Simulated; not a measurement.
# SbMg, PBE: a self-consistent calculation at fixed positions

Program: an electronic-structure code (development build), plane waves with its own PAW datasets. The cell is a known structure type with other elements put in, at an estimated volume. It was generated, and needn't be a real material.

## Input

Lengths are in Å, energies in eV and positions fractional. Keys for the starting density, mixing and convergence are left out.

```yaml
crystal:
  lattice:
    - [0.0, 2.893844, 2.893844]
    - [2.893844, 0.0, 2.893844]
    - [2.893844, 2.893844, 0.0]
  atoms:
    - { symbol: Sb, position: [0.0, 0.0, 0.0] }
    - { symbol: Mg, position: [0.5, 0.5, 0.5] }
kpoints:
  mp_grid: { grid: [5, 5, 5], shift: [0.0, 0.0, 0.0] }
magnetization:
  spin_polarized: false
scf:
  occupations: { method: fermi_dirac }
  lower_state_search: "off"
hamiltonian:
  pseudopotentials: { kind: paw }
  xc: pbe
basis:
  ecutwfc: 420
```

## Result

- Free energy: -8408.5888 eV per cell, -4204.2944 eV per atom (its zero depends on the PAW datasets)
- Energy extrapolated to zero smearing: -8408.5677 eV per cell
- Valence electrons: 25
- k-points at the start of the run: 10
- Spin: not polarised

Electrons near each atom are the smooth valence density's integral over a sphere (radii in Å: Sb 1.40, Mg 1.40). The spheres may overlap, only waves up to 11 Å⁻¹ are summed, and the values aren't ionic charges.

| Atom | Electrons |
|---|---|
| Sb 1 | 13.15 |
| Mg 2 | 8.94 |

Long-wave Fourier components of the smooth valence density, as its integral over the cell times exp(-iG·r), in electrons:

| h k l | d, Å | Re | Im |
|---|---|---|---|
| 0 0 1 | 3.341 | 2.29 | 0.00 |
| 0 1 0 | 3.341 | 2.29 | 0.00 |
| 1 0 0 | 3.341 | 2.29 | 0.00 |
| 1 1 1 | 3.341 | 2.29 | 0.00 |
| 0 1 1 | 2.894 | 15.5 | 0.00 |
| 1 0 1 | 2.894 | 15.5 | 0.00 |
| 1 1 0 | 2.894 | 15.5 | 0.00 |
| 0 1 -1 | 2.046 | 11.8 | 0.00 |
| 1 0 -1 | 2.046 | 11.8 | 0.00 |
| 1 1 2 | 2.046 | 11.8 | 0.00 |
| 1 2 1 | 2.046 | 11.8 | 0.00 |
| 1 -1 0 | 2.046 | 11.8 | 0.00 |
| 2 1 1 | 2.046 | 11.8 | 0.00 |
| 0 1 2 | 1.745 | -0.36 | 0.00 |

This state isn't known to be the ground state.
